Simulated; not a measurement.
# U4Pd12, a composed functional: a self-consistent calculation at fixed positions

Program: an electronic-structure code (development build), plane waves with its own PAW datasets. The cell matches entry 2310208 of the Crystallography Open Database, at 1.028 times its volume per atom.

## Input

Lengths are in Å, energies in eV and positions fractional. Keys for the starting density, mixing and convergence are left out.

```yaml
crystal:
  lattice:
    - [5.82281396, 0.0, 0.0]
    - [-2.91140698, 5.04270425, 0.0]
    - [0.0, 0.0, 9.72992314]
  atoms:
    - { symbol: U, position: [0.3333, 0.6667, 0.25], spin: 2.0 }
    - { symbol: U, position: [0.6666, 0.3333, 0.75], spin: 2.0 }
    - { symbol: U, position: [0.0, 0.0, 0.0], spin: 2.0 }
    - { symbol: U, position: [0.0, 0.0, 0.5], spin: 2.0 }
    - { symbol: Pd, position: [0.5, 0.0, 0.0], spin: 1.0 }
    - { symbol: Pd, position: [0.5, 0.5, 0.5], spin: 1.0 }
    - { symbol: Pd, position: [0.0, 0.5, 0.0], spin: 1.0 }
    - { symbol: Pd, position: [0.5, 0.0, 0.5], spin: 1.0 }
    - { symbol: Pd, position: [0.5, 0.5, 0.0], spin: 1.0 }
    - { symbol: Pd, position: [0.0, 0.5, 0.5], spin: 1.0 }
    - { symbol: Pd, position: [0.833, 0.666, 0.25], spin: 1.0 }
    - { symbol: Pd, position: [0.167, 0.833, 0.75], spin: 1.0 }
    - { symbol: Pd, position: [0.334, 0.167, 0.25], spin: 1.0 }
    - { symbol: Pd, position: [0.167, 0.334, 0.75], spin: 1.0 }
    - { symbol: Pd, position: [0.833, 0.167, 0.25], spin: 1.0 }
    - { symbol: Pd, position: [0.666, 0.833, 0.75], spin: 1.0 }
kpoints:
  mp_grid: { grid: [4, 4, 2], shift: [0.0, 0.0, 0.5] }
magnetization:
  spin_polarized: true
scf:
  occupations: { method: fermi_dirac }
hamiltonian:
  pseudopotentials: { kind: paw }
  xc:
    exchange: { pbe: { weight: 1.0, kappa: 0.519, mu: 0.1111 } }
    correlation: { pbe: 1.0 }
basis:
  ecutwfc: 420
```

## Result

- Free energy: -138055.4109 eV per cell, -8628.4632 eV per atom (its zero depends on the PAW datasets)
- Energy extrapolated to zero smearing: -138054.8945 eV per cell
- Valence electrons: 272
- k-points at the start of the run: 7
- Spin: collinear

Electrons near each atom are the smooth valence density's integral over a sphere (radii in Å: U 1.40, Pd 1.40). The spheres may overlap, only waves up to 11 Å⁻¹ are summed, and the values aren't ionic charges. The spin moments are the program's own, from other spheres that don't overlap.

| Atom | Electrons | Spin moment, μB |
|---|---|---|
| U 1 | 10.97 | 1.86 |
| U 2 | 10.97 | 1.86 |
| U 3 | 10.96 | 1.78 |
| U 4 | 10.96 | 1.78 |
| Pd 5 | 17.34 | 0.00 |
| Pd 6 | 17.34 | 0.00 |
| Pd 7 | 17.34 | 0.00 |
| Pd 8 | 17.34 | 0.00 |
| Pd 9 | 17.34 | 0.00 |
| Pd 10 | 17.34 | 0.00 |
| Pd 11 | 17.34 | 0.00 |
| Pd 12 | 17.34 | 0.00 |
| Pd 13 | 17.34 | 0.00 |
| Pd 14 | 17.34 | 0.00 |
| Pd 15 | 17.34 | 0.00 |
| Pd 16 | 17.34 | 0.00 |

Long-wave Fourier components of the smooth valence density, as the integral over the cell of the density times exp(-iG·r), in electrons:

| h k l | d, Å | Re | Im |
|---|---|---|---|
| 1 0 0 | 5.043 | -5.72 | 0.00 |
| 1 -1 0 | 5.043 | -5.72 | 0.00 |
| 0 1 0 | 5.043 | -5.71 | 0.00 |
| 0 0 2 | 4.865 | -0.04 | 0.00 |
| 1 0 1 | 4.477 | 10.1 | 0.00 |
| 1 0 -1 | 4.477 | -10.1 | 0.00 |
| 1 -1 1 | 4.477 | -10.1 | 0.00 |
| 1 -1 -1 | 4.477 | 10.1 | 0.00 |
| 0 1 1 | 4.477 | -10.1 | 0.00 |
| 0 1 -1 | 4.477 | 10.1 | 0.00 |
| 1 0 2 | 3.501 | -18.3 | 0.00 |
| 1 0 -2 | 3.501 | -18.3 | 0.00 |
| 1 -1 2 | 3.501 | -18.3 | 0.00 |
| 1 -1 -2 | 3.501 | -18.3 | 0.00 |

This state isn't known to be the ground state. An open f shell has many self-consistent states, and a run often ends in a higher one.
